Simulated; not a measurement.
# Si2CdSe4, r2SCAN: a self-consistent calculation at fixed positions

Program: an electronic-structure code (development build), plane waves with its own PAW datasets. The cell is a known structure type with other elements put in, at an estimated volume, with no exact symmetry. It was generated, and needn't be a real material.

## Input

Lengths are in Å, energies in eV and positions fractional. Keys for the starting density, mixing and convergence are left out.

```yaml
crystal:
  lattice:
    - [-0.05694258, 5.50530729, 0.01113771]
    - [5.63197611, -0.05694258, -0.0402142]
    - [2.82384378, 2.71412161, -5.06488278]
  atoms:
    - { symbol: Si, position: [0.490788, 0.492153, 0.007634] }
    - { symbol: Si, position: [0.764129, 0.26144, 0.502635] }
    - { symbol: Cd, position: [0.985148, 0.972762, 0.016116] }
    - { symbol: Se, position: [0.363897, 0.380276, 0.727898] }
    - { symbol: Se, position: [0.567317, 0.13209, 0.267501] }
    - { symbol: Se, position: [0.859808, 0.848656, 0.756684] }
    - { symbol: Se, position: [0.130543, 0.586095, 0.277343] }
kpoints:
  mp_grid: { grid: [4, 4, 4], shift: [0.0, 0.5, 0.0] }
magnetization:
  spin_polarized: false
scf:
  occupations: { method: fermi_dirac, width: 0.0413 }
  lower_state_search: "off"
hamiltonian:
  pseudopotentials: { kind: paw }
  xc: r2scan
basis:
  ecutwfc: 500
```

## Result

- Free energy: -31458.1128 eV per cell, -4494.0161 eV per atom (its zero depends on the PAW datasets)
- Energy extrapolated to zero smearing: -31458.0993 eV per cell
- Valence electrons: 92
- k-points at the start of the run: 32
- Spin: not polarised

Electrons near each atom are the smooth valence density's integral over a sphere (radii in Å: Si 1.40, Cd 1.40, Se 1.40). The spheres may overlap, only waves up to 11 Å⁻¹ are summed, and the values aren't ionic charges.

| Atom | Electrons |
|---|---|
| Si 1 | 3.76 |
| Si 2 | 3.63 |
| Cd 3 | 19.02 |
| Se 4 | 15.21 |
| Se 5 | 15.24 |
| Se 6 | 15.34 |
| Se 7 | 15.42 |

Long-wave Fourier components of the smooth valence density, as its integral over the cell times exp(-iG·r), in electrons:

| h k l | d, Å | Re | Im |
|---|---|---|---|
| 0 0 1 | 5.050 | 11.7 | -1.62 |
| 0 1 1 | 4.948 | 12.4 | 5.59 |
| 0 1 0 | 4.888 | 9.56 | -0.90 |
| 1 0 0 | 4.841 | 11.2 | -0.41 |
| 1 0 1 | 4.825 | 11.1 | 3.53 |
| 1 -1 0 | 3.977 | 16.9 | -2.32 |
| 1 1 1 | 3.897 | 15.4 | 1.07 |
| 1 -1 -1 | 3.144 | 19.8 | -43.0 |
| 1 -1 1 | 3.105 | 15.9 | 40.1 |
| 1 1 2 | 3.096 | 20.9 | -42.9 |
| 1 1 0 | 3.074 | 6.31 | 46.7 |
| 0 1 2 | 2.908 | 12.2 | 0.81 |
| 1 0 -1 | 2.877 | 16.5 | 1.61 |
| 0 1 -1 | 2.872 | 17.7 | 5.19 |

This state isn't known to be the ground state.
